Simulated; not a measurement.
# S2P2, r2SCAN: a self-consistent calculation at fixed positions

Program: an electronic-structure code (development build), plane waves with its own PAW datasets. The cell is a crystal's, with a point defect. It was generated, and needn't be a real material.

## Input

Lengths are in Å, energies in eV and positions fractional. Keys for the starting density, mixing and convergence are left out.

```yaml
crystal:
  lattice:
    - [2.291464, 3.724655, 0.045749]
    - [-2.037617, 3.578096, -0.047029]
    - [0.152518, -0.001216, 6.865269]
  atoms:
    - { symbol: S, position: [0.301606, 0.392384, 0.641258] }
    - { symbol: S, position: [0.655579, 0.67403, 0.380202] }
    - { symbol: P, position: [0.32565, 0.340349, 0.226292] }
    - { symbol: P, position: [0.711657, 0.647556, 0.754897] }
kpoints:
  mp_grid: { grid: [5, 5, 3], shift: [0.0, 0.0, 0.0] }
magnetization:
  spin_polarized: false
scf:
  occupations: { method: fermi_dirac }
  lower_state_search: "off"
hamiltonian:
  pseudopotentials: { kind: paw }
  xc: r2scan
basis:
  ecutwfc: 500
```

## Result

- Free energy: -3325.5124 eV per cell, -831.3781 eV per atom (its zero depends on the PAW datasets)
- Energy extrapolated to zero smearing: -3325.4640 eV per cell
- Valence electrons: 22
- k-points at the start of the run: 38
- Spin: not polarised

Electrons near each atom are the smooth valence density's integral over a sphere (radii in Å: S 1.32, P 1.39). The spheres may overlap, only waves up to 11 Å⁻¹ are summed, and the values aren't ionic charges.

| Atom | Electrons |
|---|---|
| S 1 | 5.11 |
| S 2 | 5.02 |
| P 3 | 3.80 |
| P 4 | 3.99 |

Long-wave Fourier components of the smooth valence density, as its integral over the cell times exp(-iG·r), in electrons:

| h k l | d, Å | Re | Im |
|---|---|---|---|
| 0 0 1 | 6.860 | -6.19 | 0.55 |
| 1 0 0 | 3.832 | -4.82 | -0.24 |
| 1 1 0 | 3.645 | -5.41 | 0.43 |
| 0 1 0 | 3.608 | -6.69 | 0.77 |
| 0 0 2 | 3.430 | -4.58 | -0.43 |
| 1 0 1 | 3.400 | 1.85 | 0.65 |
| 1 0 -1 | 3.294 | 1.36 | -0.97 |
| 0 1 -1 | 3.244 | 2.13 | 0.06 |
| 1 1 -1 | 3.222 | 2.17 | 0.43 |
| 1 1 1 | 3.215 | 0.67 | 0.22 |
| 0 1 1 | 3.145 | 2.18 | -1.77 |
| 1 0 2 | 2.605 | -2.90 | -0.07 |
| 0 1 -2 | 2.534 | 4.29 | -0.36 |
| 1 0 -2 | 2.510 | 4.06 | 0.61 |

This state isn't known to be the ground state.
